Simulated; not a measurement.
# ZnPtC6N6, r2SCAN: a self-consistent calculation at fixed positions

Program: an electronic-structure code (development build), plane waves with its own PAW datasets. The cell matches entry 4100930 of the Crystallography Open Database, at 1.000 times its volume per atom.

## Input

Lengths are in Å, energies in eV and positions fractional. Keys for the starting density, mixing and convergence are left out.

```yaml
crystal:
  lattice:
    - [0.0, 5.261, 5.261]
    - [5.261, 0.0, 5.261]
    - [5.261, 5.261, 0.0]
  atoms:
    - { symbol: Zn, position: [0.5, 0.5, 0.5] }
    - { symbol: Pt, position: [0.0, 0.0, 0.0] }
    - { symbol: C, position: [0.1929, 0.1929, 0.8071] }
    - { symbol: C, position: [0.8071, 0.8071, 0.1929] }
    - { symbol: C, position: [0.8071, 0.1929, 0.1929] }
    - { symbol: C, position: [0.1929, 0.8071, 0.8071] }
    - { symbol: C, position: [0.1929, 0.8071, 0.1929] }
    - { symbol: C, position: [0.8071, 0.1929, 0.8071] }
    - { symbol: "N", position: [0.2957, 0.2957, 0.7043] }
    - { symbol: "N", position: [0.7043, 0.7043, 0.2957] }
    - { symbol: "N", position: [0.7043, 0.2957, 0.2957] }
    - { symbol: "N", position: [0.2957, 0.7043, 0.7043] }
    - { symbol: "N", position: [0.2957, 0.7043, 0.2957] }
    - { symbol: "N", position: [0.7043, 0.2957, 0.7043] }
kpoints:
  mp_grid: { grid: [3, 3, 3], shift: [0.0, 0.0, 0.0] }
magnetization:
  spin_polarized: false
scf:
  occupations: { method: fermi_dirac, width: 0.1419 }
  lower_state_search: "off"
hamiltonian:
  pseudopotentials: { kind: paw }
  xc: r2scan
basis:
  ecutwfc: 500
```

## Result

- Free energy: -19675.1937 eV per cell, -1405.3710 eV per atom (its zero depends on the PAW datasets)
- Energy extrapolated to zero smearing: -19675.1937 eV per cell
- Valence electrons: 84
- k-points at the start of the run: 4
- Spin: not polarised

Electrons near each atom are the smooth valence density's integral over a sphere (radii in Å: Zn 1.40, Pt 1.40, C 1.06, N 1.02). The spheres may overlap, only waves up to 11 Å⁻¹ are summed, and the values aren't ionic charges.

| Atom | Electrons |
|---|---|
| Zn 1 | 11.34 |
| Pt 2 | 17.71 |
| C 3 | 4.99 |
| C 4 | 4.99 |
| C 5 | 4.99 |
| C 6 | 4.99 |
| C 7 | 4.99 |
| C 8 | 4.99 |
| N 9 | 5.54 |
| N 10 | 5.54 |
| N 11 | 5.54 |
| N 12 | 5.54 |
| N 13 | 5.54 |
| N 14 | 5.54 |

Long-wave Fourier components of the smooth valence density, as its integral over the cell times exp(-iG·r), in electrons:

| h k l | d, Å | Re | Im |
|---|---|---|---|
| 0 0 1 | 6.075 | 4.27 | 0.00 |
| 0 1 0 | 6.075 | 4.27 | 0.00 |
| 1 0 0 | 6.075 | 4.27 | 0.00 |
| 1 1 1 | 6.075 | 4.27 | 0.00 |
| 0 1 1 | 5.261 | 43.6 | 0.00 |
| 1 0 1 | 5.261 | 43.6 | 0.00 |
| 1 1 0 | 5.261 | 43.6 | 0.00 |
| 0 1 -1 | 3.720 | 13.8 | 0.00 |
| 1 0 -1 | 3.720 | 13.8 | 0.00 |
| 1 1 2 | 3.720 | 13.8 | 0.00 |
| 1 -1 0 | 3.720 | 13.8 | 0.00 |
| 1 2 1 | 3.720 | 13.8 | 0.00 |
| 2 1 1 | 3.720 | 13.8 | 0.00 |
| 0 1 2 | 3.172 | 3.18 | 0.00 |

This state isn't known to be the ground state.
